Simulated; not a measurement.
# Zr2Br4Yb, PBE +U: a self-consistent calculation at fixed positions

Program: an electronic-structure code (development build), plane waves with its own PAW datasets. The cell is a stack of two films. It was generated, and needn't be a real material.

## Input

Lengths are in Å, energies in eV and positions fractional. Keys for the starting density, mixing and convergence are left out.

```yaml
crystal:
  lattice:
    - [3.892009, 0.000271, -0.000665]
    - [1.946238, 3.371027, -0.000798]
    - [-0.00289, -0.002334, 16.917047]
  atoms:
    - { symbol: Zr, position: [0.641533, 0.350589, 0.196054] }
    - { symbol: Zr, position: [0.661257, 0.293812, 0.552017] }
    - { symbol: Br, position: [0.915977, 0.687386, 0.285391] }
    - { symbol: Br, position: [0.049204, 0.598651, 0.662235] }
    - { symbol: Br, position: [0.236291, 0.055127, 0.093054] }
    - { symbol: Br, position: [0.356112, 0.963685, 0.467145] }
    - { symbol: Yb, position: [0.714099, 0.461557, 0.884599], spin: 3.0 }
kpoints:
  mp_grid: { grid: [5, 5, 1], shift: [0.0, 0.0, 0.5] }
magnetization:
  spin_polarized: true
scf:
  occupations: { method: fermi_dirac, width: 0.0181 }
  lower_state_search: "off"
hamiltonian:
  pseudopotentials: { kind: paw }
  xc: pbe
  hubbard:
    projectors: all-electron-ortho-atomic
    sites: [{ species: Yb, l: f, u_eff: 5.91 }]
basis:
  ecutwfc: 420
```

## Result

- Free energy: -33300.3360 eV per cell, -4757.1909 eV per atom (its zero depends on the PAW datasets)
- Valence electrons: 76
- Spin: collinear
- Total spin moment of the cell: about 0.4 μB

Electrons near each atom are the smooth valence density's integral over a sphere (radii in Å: Zr 1.40, Br 1.40, Yb 1.40). The spheres may overlap, only waves up to 11 Å⁻¹ are summed, and the values aren't ionic charges. The spin moments are the program's own, from other spheres that don't overlap.

| Atom | Electrons | Spin moment, μB |
|---|---|---|
| Zr 1 | 10.05 | 0.10 |
| Zr 2 | 10.02 | -0.02 |
| Br 3 | 6.22 | 0.00 |
| Br 4 | 6.09 | 0.00 |
| Br 5 | 6.13 | 0.00 |
| Br 6 | 6.23 | 0.00 |
| Yb 7 | 22.00 | 0.12 |

Eigenvalues of the Hubbard occupation matrices (spin up; spin down):

- Yb 7 4f: 1.00 1.00 1.00 1.00 1.00 1.00 1.00; 1.00 1.00 1.00 1.00 1.00 1.00 1.00

Long-wave Fourier components of the smooth valence density, as its integral over the cell times exp(-iG·r), in electrons:

| h k l | d, Å | Re | Im |
|---|---|---|---|
| 0 0 1 | 16.917 | 4.44 | 2.41 |
| 0 0 2 | 8.459 | 2.56 | 2.95 |
| 0 0 3 | 5.639 | -21.9 | 26.4 |
| 0 0 4 | 4.229 | -14.9 | 4.96 |
| 0 0 5 | 3.383 | -18.3 | -9.23 |
| 0 1 0 | 3.371 | -20.3 | -11.2 |
| 1 1 0 | 3.371 | 13.8 | -15.0 |
| 1 0 0 | 3.370 | -7.19 | 22.4 |
| 1 1 -1 | 3.306 | -2.85 | -17.4 |
| 0 1 -1 | 3.306 | -11.6 | 9.27 |
| 0 1 1 | 3.306 | -10.4 | -13.8 |
| 1 1 1 | 3.306 | 11.6 | -12.2 |
| 1 0 -1 | 3.306 | 6.97 | 8.64 |
| 1 0 1 | 3.305 | -9.00 | 9.37 |

This state isn't known to be the ground state.
